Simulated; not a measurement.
# HfLi2F6, PBE: a self-consistent calculation at fixed positions

Program: an electronic-structure code (development build), plane waves with its own PAW datasets. The cell is strained, with displaced atoms. It was generated, and needn't be a real material.

## Input

Lengths are in Å, energies in eV and positions fractional. Keys for the starting density, mixing and convergence are left out.

```yaml
crystal:
  lattice:
    - [2.374686, 4.296406, -0.105916]
    - [-2.445957, 4.337554, -0.041563]
    - [-0.060086, -0.079501, 4.718979]
  atoms:
    - { symbol: Hf, position: [0.990614, 0.007507, 0.012959] }
    - { symbol: Li, position: [0.319478, 0.346826, 0.480766] }
    - { symbol: Li, position: [0.645254, 0.682992, 0.508917] }
    - { symbol: F, position: [0.012101, 0.333545, 0.251978] }
    - { symbol: F, position: [0.680308, 0.991383, 0.250389] }
    - { symbol: F, position: [0.303951, 0.679988, 0.253977] }
    - { symbol: F, position: [0.650326, 0.336713, 0.758177] }
    - { symbol: F, position: [0.340899, 0.981016, 0.750307] }
    - { symbol: F, position: [0.016603, 0.656348, 0.750714] }
kpoints:
  mp_grid: { grid: [4, 4, 4], shift: [0.0, 0.5, 0.5] }
magnetization:
  spin_polarized: false
scf:
  occupations: { method: fermi_dirac }
  lower_state_search: "off"
hamiltonian:
  pseudopotentials: { kind: paw }
  xc: pbe
basis:
  ecutwfc: 420
```

## Result

- Free energy: -20994.7711 eV per cell, -2332.7523 eV per atom (its zero depends on the PAW datasets)
- Energy extrapolated to zero smearing: -20994.7711 eV per cell
- Valence electrons: 74
- k-points at the start of the run: 32
- Spin: not polarised

Electrons near each atom are the smooth valence density's integral over a sphere (radii in Å: Hf 1.40, Li 1.40, F 0.96). The spheres may overlap, only waves up to 11 Å⁻¹ are summed, and the values aren't ionic charges.

| Atom | Electrons |
|---|---|
| Hf 1 | 24.56 |
| Li 2 | 3.70 |
| Li 3 | 3.46 |
| F 4 | 6.77 |
| F 5 | 6.77 |
| F 6 | 6.82 |
| F 7 | 6.77 |
| F 8 | 6.74 |
| F 9 | 6.75 |

Long-wave Fourier components of the smooth valence density, as its integral over the cell times exp(-iG·r), in electrons:

| h k l | d, Å | Re | Im |
|---|---|---|---|
| 0 0 1 | 4.716 | 16.8 | -1.78 |
| 1 1 0 | 4.315 | 18.8 | 1.63 |
| 0 1 0 | 4.239 | 18.3 | 0.44 |
| 1 0 0 | 4.176 | 18.8 | -0.63 |
| 1 1 -1 | 3.239 | 19.2 | 0.95 |
| 1 0 -1 | 3.190 | 19.7 | 5.19 |
| 0 1 1 | 3.163 | 19.1 | -3.54 |
| 0 1 -1 | 3.142 | 19.8 | 0.90 |
| 1 1 1 | 3.130 | 20.5 | -0.30 |
| 1 0 1 | 3.067 | 19.1 | -1.90 |
| 1 2 0 | 2.489 | 5.26 | -1.30 |
| 2 1 0 | 2.451 | 3.75 | 1.45 |
| 1 -1 0 | 2.409 | 2.73 | 2.58 |
| 0 0 2 | 2.358 | -10.6 | -1.24 |

This state isn't known to be the ground state.
